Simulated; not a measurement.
# O2TmRb, PBEsol +U with spin-orbit coupling: a self-consistent calculation at fixed positions

Program: an electronic-structure code (development build), plane waves with its own PAW datasets. The cell is strained, with displaced atoms. It was generated, and needn't be a real material.

## Input

Lengths are in Å, energies in eV and positions fractional. Keys for the starting density, mixing and convergence are left out.

```yaml
crystal:
  lattice:
    - [1.738022, 2.990587, 0.000781]
    - [-1.62861, 2.927418, 0.00291]
    - [-0.040474, -1.968662, 6.32125]
  atoms:
    - { symbol: O, position: [0.179196, 0.17341, 0.656694] }
    - { symbol: O, position: [0.800328, 0.815169, 0.355479] }
    - { symbol: Tm, position: [0.492425, 0.525434, 0.520022], spin: 2, spin_axis: [-0.00611, -0.29734, 0.95475] }
    - { symbol: Rb, position: [0.930801, 0.076722, 0.038527] }
kpoints:
  mp_grid: { grid: [6, 6, 3], shift: [0.5, 0.5, 0.5] }
magnetization:
  noncollinear: true
  spin_orbit: true
scf:
  occupations: { method: fermi_dirac }
hamiltonian:
  pseudopotentials: { kind: paw_fr }
  xc: pbesol
  hubbard:
    projectors: all-electron-ortho-atomic
    sites: [{ species: Tm, l: f, u_eff: 5.61 }]
basis:
  ecutwfc: 420
```

## Result

- Free energy: -17153.1873 eV per cell, -4288.2968 eV per atom (its zero depends on the PAW datasets)
- Energy extrapolated to zero smearing: -17153.1873 eV per cell
- Valence electrons: 44
- k-points at the start of the run: 108
- Spin: spinor wavefunctions
- Total spin moment of the cell: about (0.1, -0.8, 1.4) μB

Electrons near each atom are the smooth valence density's integral over a sphere (radii in Å: O 0.95, Tm 1.40, Rb 1.40). The spheres may overlap, only waves up to 11 Å⁻¹ are summed, and the values aren't ionic charges. The spin moments are the program's own, under a smooth weight round each atom that overlaps its neighbours', so an atom can show some of a neighbour's spin and they needn't add up to the total.

| Atom | Electrons | Spin moment (x, y, z), μB |
|---|---|---|
| O 1 | 5.78 | 0.01, -0.05, 0.09 |
| O 2 | 5.72 | 0.00, -0.03, 0.05 |
| Tm 3 | 21.42 | 0.08, -0.77, 1.31 |
| Rb 4 | 7.55 | 0.00, 0.00, 0.00 |

Eigenvalues of the Hubbard occupation matrices (spin and orbital together):

- Tm 3 4f: 0.02 0.05 1.00 1.00 1.00 1.00 1.00 1.00 1.00 1.00 1.00 1.00 1.00 1.00

Long-wave Fourier components of the smooth valence density, as the integral over the cell of the density times exp(-iG·r), in electrons:

| h k l | d, Å | Re | Im |
|---|---|---|---|
| 0 0 1 | 6.322 | -20.2 | 1.09 |
| 0 0 2 | 3.161 | 16.5 | -5.81 |
| 1 0 0 | 2.937 | -8.37 | 1.20 |
| 1 1 -1 | 2.922 | -13.2 | 0.31 |
| 0 1 0 | 2.847 | -7.68 | 0.74 |
| 1 0 -1 | 2.837 | 9.39 | 4.14 |
| 1 1 0 | 2.824 | 12.9 | -2.46 |
| 0 1 -1 | 2.753 | 9.97 | -2.02 |
| 1 0 1 | 2.518 | 21.4 | -0.35 |
| 1 1 -2 | 2.508 | 23.9 | 4.55 |
| 0 1 1 | 2.463 | 19.3 | -5.87 |
| 1 0 -2 | 2.340 | -5.41 | -0.93 |
| 1 1 1 | 2.334 | -2.94 | 2.80 |
| 0 1 -2 | 2.291 | -5.21 | -0.63 |

This state isn't known to be the ground state. An open f shell has many self-consistent states, and a run often ends in a higher one.
